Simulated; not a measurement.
# Se2CuRh2, a composed functional: a self-consistent calculation at fixed positions

Program: an electronic-structure code (development build), plane waves with its own PAW datasets. The cell is a known structure type with other elements put in, at an estimated volume. It was generated, and needn't be a real material.

## Input

Lengths are in Å, energies in eV and positions fractional. Keys for the starting density, mixing and convergence are left out.

```yaml
crystal:
  lattice:
    - [0.0, 3.702892, 0.0]
    - [3.702892, 0.0, 0.0]
    - [1.851446, 1.851446, -6.387203]
  atoms:
    - { symbol: Se, position: [0.36, 0.36, 0.28] }
    - { symbol: Se, position: [0.64, 0.64, 0.72] }
    - { symbol: Cu, position: [0.0, 0.0, 0.0] }
    - { symbol: Rh, position: [0.75, 0.25, 0.5] }
    - { symbol: Rh, position: [0.25, 0.75, 0.5] }
kpoints:
  mp_grid: { grid: [3, 3, 2], shift: [0, 0, 0] }
magnetization:
  spin_polarized: false
scf:
  occupations: { method: gaussian, width: 0.0585 }
hamiltonian:
  pseudopotentials: { kind: paw }
  xc: { exchange: pbe, correlation: pbe, exx: { coeff: 0.056 } }
basis:
  ecutwfc: 420
```

## Result

The hybrid ran on the mesh above. Its free energy and density were then corrected to a 5×5×3 mesh, by adding the change that a PBE run showed between the two meshes.

- Free energy: -30368.2642 eV per cell, -6073.6528 eV per atom (its zero depends on the PAW datasets)
- Valence electrons: 85
- k-points at the start of the run: 8
- Spin: not polarised

Electrons near each atom are the smooth valence density's integral over a sphere (radii in Å: Se 1.40, Cu 1.40, Rh 1.40). The spheres may overlap, only waves up to 11 Å⁻¹ are summed, and the values aren't ionic charges.

| Atom | Electrons |
|---|---|
| Se 1 | 15.61 |
| Se 2 | 15.61 |
| Cu 3 | 18.02 |
| Rh 4 | 16.97 |
| Rh 5 | 16.97 |

Long-wave Fourier components of the smooth valence density, as its integral over the cell times exp(-iG·r), in electrons:

| h k l | d, Å | Re | Im |
|---|---|---|---|
| 0 0 1 | 6.387 | -18.0 | 0.00 |
| 0 1 0 | 3.557 | 0.38 | 0.00 |
| 0 1 1 | 3.557 | 0.38 | 0.00 |
| 1 0 0 | 3.557 | 0.38 | 0.00 |
| 1 0 1 | 3.557 | 0.38 | 0.00 |
| 0 0 2 | 3.194 | 16.6 | 0.00 |
| 0 1 2 | 2.794 | 32.2 | 0.00 |
| 0 1 -1 | 2.794 | 32.2 | 0.00 |
| 1 0 2 | 2.794 | 32.2 | 0.00 |
| 1 0 -1 | 2.794 | 32.2 | 0.00 |
| 1 1 1 | 2.618 | 14.5 | 0.00 |
| 1 -1 0 | 2.618 | 14.5 | 0.00 |
| 1 1 0 | 2.423 | 26.9 | 0.00 |
| 1 1 2 | 2.423 | 26.9 | 0.00 |

This state isn't known to be the ground state.
